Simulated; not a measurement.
# TlFOH, PBE: a self-consistent calculation at fixed positions

Program: an electronic-structure code (development build), plane waves with its own PAW datasets. The system is an isolated atom, molecule or cluster in a periodic box.

## Input

Lengths are in Å, energies in eV and positions fractional. Keys for the starting density, mixing and convergence are left out.

```yaml
crystal:
  lattice:
    - [10.354048, 0.0, 0.0]
    - [0.0, 10.743639, 0.0]
    - [0.0, 0.0, 13.029127]
  atoms:
    - { symbol: Tl, position: [0.546043692, 0.481296366, 0.484045578] }
    - { symbol: F, position: [0.566584755, 0.417698504, 0.344428459] }
    - { symbol: O, position: [0.520036683, 0.556089559, 0.635924442] }
    - { symbol: H, position: [0.433415245, 0.582301496, 0.655571541] }
kpoints:
  mp_grid: { grid: [1, 1, 1], shift: [0.0, 0.0, 0.0] }
magnetization:
  spin_polarized: true
scf:
  occupations: { method: gaussian, width: 0.0151 }
hamiltonian:
  pseudopotentials: { kind: paw }
  xc: pbe
basis:
  ecutwfc: 420
```

## Result

- Free energy: -12832.8641 eV per cell, -3208.2160 eV per atom (its zero depends on the PAW datasets)
- Energy extrapolated to zero smearing: -12832.8641 eV per cell
- Valence electrons: 27
- k-points at the start of the run: 1
- Spin: collinear
- Total spin moment of the cell: about -1.0 μB

Electrons near each atom are the smooth valence density's integral over a sphere (radii in Å: Tl 1.40, F 0.96, O 0.95, H 0.66). The spheres may overlap, only waves up to 11 Å⁻¹ are summed, and the values aren't ionic charges. The spin moments are the program's own, from other spheres that don't overlap.

| Atom | Electrons | Spin moment, μB |
|---|---|---|
| Tl 1 | 11.37 | -0.11 |
| F 2 | 6.66 | -0.21 |
| O 3 | 5.70 | -0.15 |
| H 4 | 1.03 | 0.00 |

Long-wave Fourier components of the smooth valence density, as its integral over the cell times exp(-iG·r), in electrons:

| h k l | d, Å | Re | Im |
|---|---|---|---|
| 0 0 1 | 13.029 | -20.5 | -1.77 |
| 0 1 0 | 10.744 | -24.4 | -2.40 |
| 1 0 0 | 10.354 | -24.7 | 6.76 |
| 0 1 1 | 8.289 | 13.8 | 2.98 |
| 0 1 -1 | 8.289 | 23.7 | 0.34 |
| 1 0 1 | 8.106 | 21.1 | -3.89 |
| 1 0 -1 | 8.106 | 16.4 | -6.39 |
| 1 1 0 | 7.455 | 24.0 | -4.09 |
| 1 -1 0 | 7.455 | 20.8 | -8.10 |
| 0 0 2 | 6.515 | 6.81 | 1.91 |
| 1 1 1 | 6.471 | -15.7 | 1.12 |
| 1 1 -1 | 6.471 | -20.8 | 5.47 |
| 1 -1 1 | 6.471 | -22.7 | 6.52 |
| 1 -1 -1 | 6.471 | -9.67 | 5.69 |

This state isn't known to be the ground state.
